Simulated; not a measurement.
# Si2Br2I, r2SCAN: a self-consistent calculation at fixed positions

Program: an electronic-structure code (development build), plane waves with its own PAW datasets. The cell is a known structure type with other elements put in, then strained and with its atoms displaced. It was generated, and needn't be a real material.

## Input

Lengths are in Å, energies in eV and positions fractional. Keys for the starting density, mixing and convergence are left out.

```yaml
crystal:
  lattice:
    - [-0.031114, 4.716234, -0.00687]
    - [4.709925, -0.031114, -0.006219]
    - [2.346985, 2.350932, -5.794471]
  atoms:
    - { symbol: Si, position: [0.391121, 0.387611, 0.232552] }
    - { symbol: Si, position: [0.637289, 0.655844, 0.806282] }
    - { symbol: Br, position: [0.749571, 0.283409, 0.508354] }
    - { symbol: Br, position: [0.180919, 0.735396, 0.514727] }
    - { symbol: I, position: [0.03136, 0.971428, 0.003495] }
kpoints:
  mp_grid: { grid: [4, 4, 3], shift: [0.0, 0.5, 0.5] }
magnetization:
  spin_polarized: false
scf:
  occupations: { method: cold, width: 0.1135 }
  lower_state_search: "off"
hamiltonian:
  pseudopotentials: { kind: paw }
  xc: r2scan
basis:
  ecutwfc: 500
```

## Result

- Free energy: -14389.7071 eV per cell, -2877.9414 eV per atom (its zero depends on the PAW datasets)
- Energy extrapolated to zero smearing: -14389.7074 eV per cell
- Valence electrons: 39
- k-points at the start of the run: 24
- Spin: not polarised

Electrons near each atom are the smooth valence density's integral over a sphere (radii in Å: Si 1.40, Br 1.40, I 1.40). The spheres may overlap, only waves up to 11 Å⁻¹ are summed, and the values aren't ionic charges.

| Atom | Electrons |
|---|---|
| Si 1 | 2.74 |
| Si 2 | 2.82 |
| Br 3 | 6.07 |
| Br 4 | 6.10 |
| I 5 | 15.03 |

Long-wave Fourier components of the smooth valence density, as its integral over the cell times exp(-iG·r), in electrons:

| h k l | d, Å | Re | Im |
|---|---|---|---|
| 0 0 1 | 5.788 | 4.77 | 0.35 |
| 1 0 1 | 4.372 | 7.65 | -2.42 |
| 0 1 1 | 4.366 | 10.6 | 2.77 |
| 1 0 0 | 4.363 | 11.8 | -1.87 |
| 0 1 0 | 4.358 | 8.75 | 2.78 |
| 1 -1 0 | 3.355 | 6.28 | -5.80 |
| 1 1 1 | 3.311 | 6.94 | -1.77 |
| 1 0 2 | 2.991 | 11.2 | -2.43 |
| 0 1 2 | 2.989 | 9.75 | 1.33 |
| 1 0 -1 | 2.982 | 9.42 | -2.01 |
| 0 1 -1 | 2.981 | 11.7 | 2.04 |
| 1 -1 1 | 2.903 | 14.6 | -2.75 |
| 1 -1 -1 | 2.902 | 14.8 | -1.49 |
| 0 0 2 | 2.894 | 13.7 | -0.85 |

This state isn't known to be the ground state.
